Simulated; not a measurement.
# F6RhZn, r2SCAN: a self-consistent calculation at fixed positions

Program: an electronic-structure code (development build), plane waves with its own PAW datasets. The cell is a known structure type with other elements put in, at an estimated volume. It was generated, and needn't be a real material.

## Input

Lengths are in Å, energies in eV and positions fractional. Keys for the starting density, mixing and convergence are left out.

```yaml
crystal:
  lattice:
    - [2.452899, 4.24854, 0.0]
    - [-2.452899, 4.24854, 0.0]
    - [0.0, -2.83236, 4.52258]
  atoms:
    - { symbol: F, position: [0.244, 0.624, 0.775] }
    - { symbol: F, position: [0.907, 0.244, 0.775] }
    - { symbol: F, position: [0.624, 0.907, 0.775] }
    - { symbol: F, position: [0.756, 0.376, 0.225] }
    - { symbol: F, position: [0.093, 0.756, 0.225] }
    - { symbol: F, position: [0.376, 0.093, 0.225] }
    - { symbol: Rh, position: [0.0, 0.0, 0.0] }
    - { symbol: Zn, position: [0.5, 0.5, 0.5] }
kpoints:
  mp_grid: { grid: [5, 5, 4], shift: [0.0, 0.0, 0.5] }
magnetization:
  spin_polarized: false
scf:
  occupations: { method: fermi_dirac, width: 0.0139 }
  lower_state_search: "off"
hamiltonian:
  pseudopotentials: { kind: paw }
  xc: r2scan
basis:
  ecutwfc: 500
```

## Result

- Free energy: -14597.5415 eV per cell, -1824.6927 eV per atom (its zero depends on the PAW datasets)
- Energy extrapolated to zero smearing: -14597.5362 eV per cell
- Valence electrons: 71
- k-points at the start of the run: 50
- Spin: not polarised

Electrons near each atom are the smooth valence density's integral over a sphere (radii in Å: F 0.96, Rh 1.40, Zn 1.40). The spheres may overlap, only waves up to 11 Å⁻¹ are summed, and the values aren't ionic charges.

| Atom | Electrons |
|---|---|
| F 1 | 6.79 |
| F 2 | 6.79 |
| F 3 | 6.79 |
| F 4 | 6.79 |
| F 5 | 6.79 |
| F 6 | 6.79 |
| Rh 7 | 17.95 |
| Zn 8 | 11.36 |

Long-wave Fourier components of the smooth valence density, as its integral over the cell times exp(-iG·r), in electrons:

| h k l | d, Å | Re | Im |
|---|---|---|---|
| 0 0 1 | 4.523 | 9.38 | 0.00 |
| 1 1 -1 | 4.054 | 5.09 | 0.00 |
| 0 1 0 | 4.054 | 5.10 | 0.00 |
| 1 0 0 | 4.054 | 5.09 | 0.00 |
| 1 1 0 | 3.601 | 24.0 | 0.00 |
| 0 1 -1 | 3.601 | 24.0 | 0.00 |
| 1 0 -1 | 3.601 | 24.0 | 0.00 |
| 0 1 1 | 2.651 | 14.8 | 0.00 |
| 1 0 1 | 2.651 | 14.8 | 0.00 |
| 1 1 -2 | 2.651 | 14.8 | 0.00 |
| 1 2 -1 | 2.453 | 2.22 | 0.00 |
| 2 1 -1 | 2.453 | 2.22 | 0.00 |
| 1 -1 0 | 2.453 | 2.22 | 0.00 |
| 0 1 -2 | 2.287 | 0.13 | 0.00 |

This state isn't known to be the ground state.
